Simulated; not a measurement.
# Yb2As4Zn2, PBE: a self-consistent calculation at fixed positions

Program: an electronic-structure code (development build), plane waves with its own PAW datasets. The cell is a known structure type with other elements put in, then strained and with its atoms displaced. It was generated, and needn't be a real material.

## Input

Lengths are in Å, energies in eV and positions fractional. Keys for the starting density, mixing and convergence are left out.

```yaml
crystal:
  lattice:
    - [-0.018416, 6.106581, 0.043448]
    - [5.895415, -0.018416, -0.13221]
    - [3.070709, 3.000634, -5.925694]
  atoms:
    - { symbol: Yb, position: [0.500553, 0.504752, 0.998604], spin: 1.0 }
    - { symbol: Yb, position: [0.260588, 0.747662, 0.496631], spin: 1.0 }
    - { symbol: As, position: [0.381719, 0.347723, 0.745884], spin: 0.0 }
    - { symbol: As, position: [0.635091, 0.130814, 0.250719], spin: 0.0 }
    - { symbol: As, position: [0.872196, 0.881048, 0.747953], spin: 0.0 }
    - { symbol: As, position: [0.104317, 0.609362, 0.255667], spin: 0.0 }
    - { symbol: Zn, position: [0.995912, 0.999499, 0.003643], spin: 0.0 }
    - { symbol: Zn, position: [0.758271, 0.246379, 0.493754], spin: 0.0 }
kpoints:
  mp_grid: { grid: [4, 4, 3], shift: [0.0, 0.5, 0.0] }
magnetization:
  spin_polarized: true
scf:
  occupations: { method: fermi_dirac }
hamiltonian:
  pseudopotentials: { kind: paw }
  xc: pbe
basis:
  ecutwfc: 420
```

## Result

- Free energy: -53653.1052 eV per cell, -6706.6381 eV per atom (its zero depends on the PAW datasets)
- Energy extrapolated to zero smearing: -53652.8450 eV per cell
- Valence electrons: 132
- k-points at the start of the run: 24
- Spin: collinear
- Total spin moment of the cell: about 0.0 μB

Electrons near each atom are the smooth valence density's integral over a sphere (radii in Å: Yb 1.40, As 1.40, Zn 1.40). The spheres may overlap, only waves up to 11 Å⁻¹ are summed, and the values aren't ionic charges. The spin moments are the program's own, from other spheres that don't overlap.

| Atom | Electrons | Spin moment, μB |
|---|---|---|
| Yb 1 | 22.24 | 0.01 |
| Yb 2 | 22.21 | 0.01 |
| As 3 | 14.16 | 0.00 |
| As 4 | 14.23 | 0.00 |
| As 5 | 14.19 | 0.00 |
| As 6 | 14.18 | 0.00 |
| Zn 7 | 11.19 | 0.00 |
| Zn 8 | 11.32 | 0.00 |

Long-wave Fourier components of the smooth valence density, as its integral over the cell times exp(-iG·r), in electrons:

| h k l | d, Å | Re | Im |
|---|---|---|---|
| 0 0 1 | 5.876 | -1.04 | -0.94 |
| 1 0 0 | 5.450 | -9.95 | -7.47 |
| 1 0 1 | 5.387 | -8.35 | 8.26 |
| 0 1 1 | 5.364 | -9.26 | -6.86 |
| 0 1 0 | 5.174 | -9.37 | 7.72 |
| 1 -1 0 | 4.252 | -0.20 | 1.06 |
| 1 1 1 | 4.228 | -0.11 | -0.65 |
| 1 -1 -1 | 3.516 | 52.0 | -46.3 |
| 1 1 2 | 3.469 | 56.0 | -44.0 |
| 1 1 0 | 3.396 | 50.2 | 41.7 |
| 1 -1 1 | 3.377 | 54.3 | 42.5 |
| 0 1 2 | 3.332 | -10.1 | 10.6 |
| 1 0 -1 | 3.319 | -9.02 | 11.3 |
| 1 0 2 | 3.276 | -9.85 | -10.1 |

This state isn't known to be the ground state.
